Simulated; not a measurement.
# TlSc3, a composed functional: a self-consistent calculation at fixed positions

Program: an electronic-structure code (development build), plane waves with its own PAW datasets. The cell is a known structure type with other elements put in, then strained and with its atoms displaced. It was generated, and needn't be a real material.

## Input

Lengths are in Å, energies in eV and positions fractional. Keys for the starting density, mixing and convergence are left out.

```yaml
crystal:
  lattice:
    - [4.58262, -0.049066, -0.104324]
    - [-0.049066, 4.575989, 0.062007]
    - [-0.104324, 0.062007, 4.608138]
  atoms:
    - { symbol: Tl, position: [0.955923, 0.896222, 0.036928] }
    - { symbol: Sc, position: [0.026323, 0.524916, 0.521009] }
    - { symbol: Sc, position: [0.557228, 0.046852, 0.517031] }
    - { symbol: Sc, position: [0.543627, 0.465168, 0.969857] }
kpoints:
  mp_grid: { grid: [4, 4, 4], shift: [0.5, 0.0, 0.5] }
magnetization:
  spin_polarized: false
scf:
  occupations: { method: cold, width: 0.0898 }
  lower_state_search: "off"
hamiltonian:
  pseudopotentials: { kind: paw }
  xc:
    exchange: { pbe: { weight: 1.0, kappa: 1.266, mu: 0.2293 } }
    correlation: pbe
basis:
  ecutwfc: 420
```

## Result

- Free energy: -17897.4878 eV per cell, -4474.3719 eV per atom (its zero depends on the PAW datasets)
- Energy extrapolated to zero smearing: -17897.4857 eV per cell
- Valence electrons: 46
- k-points at the start of the run: 32
- Spin: not polarised

Electrons near each atom are the smooth valence density's integral over a sphere (radii in Å: Tl 1.40, Sc 1.40). The spheres may overlap, only waves up to 11 Å⁻¹ are summed, and the values aren't ionic charges.

| Atom | Electrons |
|---|---|
| Tl 1 | 11.52 |
| Sc 2 | 9.54 |
| Sc 3 | 9.51 |
| Sc 4 | 9.57 |

Long-wave Fourier components of the smooth valence density, as its integral over the cell times exp(-iG·r), in electrons:

| h k l | d, Å | Re | Im |
|---|---|---|---|
| 0 0 1 | 4.603 | 1.04 | 1.38 |
| 1 0 0 | 4.578 | 1.74 | 6.56 |
| 0 1 0 | 4.574 | -0.73 | 2.96 |
| 1 0 -1 | 3.322 | 0.46 | 5.33 |
| 0 1 1 | 3.288 | 1.11 | 1.14 |
| 1 -1 0 | 3.270 | -0.41 | -5.51 |
| 1 1 0 | 3.203 | -0.40 | 11.6 |
| 0 1 -1 | 3.203 | -1.81 | 6.65 |
| 1 0 1 | 3.176 | 0.41 | -0.20 |
| 1 -1 -1 | 2.732 | 22.0 | -3.58 |
| 1 1 -1 | 2.646 | 18.0 | 0.04 |
| 1 1 1 | 2.613 | 18.9 | -1.81 |
| 1 -1 1 | 2.604 | 20.9 | -6.63 |
| 0 0 2 | 2.302 | 18.3 | -2.69 |

This state isn't known to be the ground state.
